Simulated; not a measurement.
# Pb4I4Cd4, PBE with spin-orbit coupling: a self-consistent calculation at fixed positions

Program: an electronic-structure code (development build), plane waves with its own PAW datasets. The cell is a known structure type with other elements put in, then strained and with its atoms displaced. It was generated, and needn't be a real material.

## Input

Lengths are in Å, energies in eV and positions fractional. Keys for the starting density, mixing and convergence are left out.

```yaml
crystal:
  lattice:
    - [8.802104, -0.278744, -0.032918]
    - [-0.334426, 10.403554, -0.22908]
    - [-0.016109, -0.093438, 4.072085]
  atoms:
    - { symbol: Pb, position: [0.129281, 0.128404, 0.25118] }
    - { symbol: Pb, position: [0.87416, 0.874584, 0.764867] }
    - { symbol: Pb, position: [0.623587, 0.373725, 0.249789] }
    - { symbol: Pb, position: [0.37018, 0.623261, 0.755249] }
    - { symbol: I, position: [0.476224, 0.822742, 0.263613] }
    - { symbol: I, position: [0.524775, 0.176445, 0.739842] }
    - { symbol: I, position: [0.975298, 0.677338, 0.266675] }
    - { symbol: I, position: [0.027891, 0.320997, 0.743319] }
    - { symbol: Cd, position: [0.828038, 0.03748, 0.256258] }
    - { symbol: Cd, position: [0.179388, 0.959422, 0.744659] }
    - { symbol: Cd, position: [0.322679, 0.46405, 0.24119] }
    - { symbol: Cd, position: [0.674254, 0.541729, 0.737997] }
kpoints:
  mp_grid: { grid: [2, 2, 5], shift: [0.5, 0.5, 0.0] }
magnetization:
  noncollinear: true
  spin_orbit: true
scf:
  occupations: { method: fermi_dirac }
hamiltonian:
  pseudopotentials: { kind: paw_fr }
  xc: pbe
basis:
  ecutwfc: 420
```

## Result

- Free energy: -110868.6921 eV per cell, -9239.0577 eV per atom (its zero depends on the PAW datasets)
- Energy extrapolated to zero smearing: -110868.5779 eV per cell
- Valence electrons: 204
- k-points at the start of the run: 10
- Spin: spinor wavefunctions, with every site's spin moment under 0.01 μB

Electrons near each atom are the smooth valence density's integral over a sphere (radii in Å: Pb 1.40, I 1.40, Cd 1.40). The spheres may overlap, only waves up to 11 Å⁻¹ are summed, and the values aren't ionic charges.

| Atom | Electrons |
|---|---|
| Pb 1 | 12.17 |
| Pb 2 | 12.18 |
| Pb 3 | 12.18 |
| Pb 4 | 12.20 |
| I 5 | 15.07 |
| I 6 | 15.08 |
| I 7 | 15.07 |
| I 8 | 15.07 |
| Cd 9 | 18.84 |
| Cd 10 | 18.80 |
| Cd 11 | 18.86 |
| Cd 12 | 18.82 |

Long-wave Fourier components of the smooth valence density, as its integral over the cell times exp(-iG·r), in electrons:

| h k l | d, Å | Re | Im |
|---|---|---|---|
| 0 1 0 | 10.380 | -0.03 | 0.66 |
| 1 0 0 | 8.788 | -0.13 | -1.32 |
| 1 -1 0 | 6.929 | 30.0 | 0.59 |
| 1 1 0 | 6.505 | 28.5 | 0.41 |
| 0 2 0 | 5.190 | 26.0 | -0.77 |
| 1 -2 0 | 4.600 | -5.23 | -0.77 |
| 2 0 0 | 4.394 | 9.75 | -0.11 |
| 1 2 0 | 4.348 | 4.09 | -0.21 |
| 2 -1 0 | 4.143 | 29.7 | 2.00 |
| 0 0 1 | 4.069 | -4.01 | 0.01 |
| 2 1 0 | 3.957 | -28.3 | 0.51 |
| 0 1 -1 | 3.848 | -2.69 | -0.75 |
| 0 1 1 | 3.731 | 1.79 | -0.31 |
| 1 0 -1 | 3.706 | -0.19 | -0.96 |

This state isn't known to be the ground state.
